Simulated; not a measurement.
# SiCo2Mn, r2SCAN: a self-consistent calculation at fixed positions

Program: an electronic-structure code (development build), plane waves with its own PAW datasets. The cell is strained, with displaced atoms. It was generated, and needn't be a real material.

## Input

Lengths are in Å, energies in eV and positions fractional. Keys for the starting density, mixing and convergence are left out.

```yaml
crystal:
  lattice:
    - [0.055553, 2.797489, 2.757503]
    - [2.790236, 0.045569, 2.767487]
    - [2.795245, 2.812483, 0.04056]
  atoms:
    - { symbol: Si, position: [0.497661, 0.502165, 0.494972] }
    - { symbol: Co, position: [0.253386, 0.232149, 0.256544] }
    - { symbol: Co, position: [0.774425, 0.744787, 0.747921] }
    - { symbol: Mn, position: [0.989871, 0.99657, 0.00508] }
kpoints:
  mp_grid: { grid: [6, 6, 6], shift: [0.5, 0.5, 0.5] }
magnetization:
  spin_polarized: false
scf:
  occupations: { method: fermi_dirac }
  lower_state_search: "off"
hamiltonian:
  pseudopotentials: { kind: paw }
  xc: r2scan
basis:
  ecutwfc: 500
```

## Result

- Free energy: -14805.4916 eV per cell, -3701.3729 eV per atom (its zero depends on the PAW datasets)
- Energy extrapolated to zero smearing: -14805.3230 eV per cell
- Valence electrons: 53
- k-points at the start of the run: 108
- Spin: not polarised

Electrons near each atom are the smooth valence density's integral over a sphere (radii in Å: Si 1.40, Co 1.39, Mn 1.40). The spheres may overlap, only waves up to 11 Å⁻¹ are summed, and the values aren't ionic charges.

| Atom | Electrons |
|---|---|
| Si 1 | 3.98 |
| Co 2 | 17.37 |
| Co 3 | 17.38 |
| Mn 4 | 15.12 |

Long-wave Fourier components of the smooth valence density, as the integral over the cell of the density times exp(-iG·r), in electrons:

| h k l | d, Å | Re | Im |
|---|---|---|---|
| 1 1 1 | 3.245 | 7.51 | 0.60 |
| 0 0 1 | 3.182 | 8.84 | -0.38 |
| 0 1 0 | 3.175 | 10.6 | 0.33 |
| 1 0 0 | 3.159 | 11.2 | 0.51 |
| 1 0 1 | 2.782 | -13.4 | 2.85 |
| 0 1 1 | 2.764 | -13.5 | -1.52 |
| 1 1 0 | 2.742 | -13.4 | 1.21 |
| 1 1 2 | 1.982 | 26.3 | -0.66 |
| 1 2 1 | 1.964 | 25.9 | 1.36 |
| 2 1 1 | 1.963 | 25.7 | -1.31 |
| 0 1 -1 | 1.942 | 25.6 | 1.99 |
| 1 -1 0 | 1.940 | 25.5 | -2.65 |
| 1 0 -1 | 1.929 | 25.4 | -0.67 |
| 2 1 2 | 1.692 | 8.18 | 0.28 |

This state isn't known to be the ground state. Spin polarisation was switched off, and a magnetic state may lie much lower.
